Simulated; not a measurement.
# Au, CAM-B3LYP: a self-consistent calculation at fixed positions

Program: an electronic-structure code (development build), plane waves with its own PAW datasets. The system is an isolated atom, molecule or cluster in a periodic box.

## Input

Lengths are in Å, energies in eV and positions fractional. Keys for the starting density, mixing and convergence are left out.

```yaml
crystal:
  lattice:
    - [10.854286, 0.0, 0.0]
    - [0.0, 10.854286, 0.0]
    - [0.0, 0.0, 10.854286]
  atoms:
    - { symbol: Au, position: [0.5, 0.5, 0.5], spin: 1.0 }
kpoints:
  mp_grid: { grid: [1, 1, 1], shift: [0, 0, 0] }
magnetization:
  spin_polarized: true
scf:
  occupations: { method: fermi_dirac }
hamiltonian:
  pseudopotentials: { kind: paw }
  xc: cam_b3lyp
basis:
  ecutwfc: 420
```

## Result

- Free energy: -13178.6167 eV per cell, -13178.6167 eV per atom (its zero depends on the PAW datasets)
- Energy extrapolated to zero smearing: -13178.6167 eV per cell
- Valence electrons: 19
- k-points at the start of the run: 1
- Spin: collinear
- Total spin moment of the cell: about 1.0 μB

Electrons near each atom are the smooth valence density's integral over a sphere (radii in Å: Au 1.40). The spheres may overlap, only waves up to 11 Å⁻¹ are summed, and the values aren't ionic charges. The spin moments are the program's own, from other spheres that don't overlap.

| Atom | Electrons | Spin moment, μB |
|---|---|---|
| Au 1 | 17.57 | 1.00 |

Long-wave Fourier components of the smooth valence density, as its integral over the cell times exp(-iG·r), in electrons:

| h k l | d, Å | Re | Im |
|---|---|---|---|
| 0 0 1 | 10.854 | -18.2 | 0.00 |
| 0 1 0 | 10.854 | -18.2 | 0.00 |
| 1 0 0 | 10.854 | -18.2 | 0.00 |
| 0 1 1 | 7.675 | 17.5 | 0.00 |
| 0 1 -1 | 7.675 | 17.5 | 0.00 |
| 1 0 1 | 7.675 | 17.5 | 0.00 |
| 1 0 -1 | 7.675 | 17.5 | 0.00 |
| 1 1 0 | 7.675 | 17.5 | 0.00 |
| 1 -1 0 | 7.675 | 17.5 | 0.00 |
| 1 1 1 | 6.267 | -16.8 | 0.00 |
| 1 1 -1 | 6.267 | -16.8 | 0.00 |
| 1 -1 1 | 6.267 | -16.8 | 0.00 |
| 1 -1 -1 | 6.267 | -16.8 | 0.00 |
| 0 0 2 | 5.427 | 16.2 | 0.00 |

This state isn't known to be the ground state.
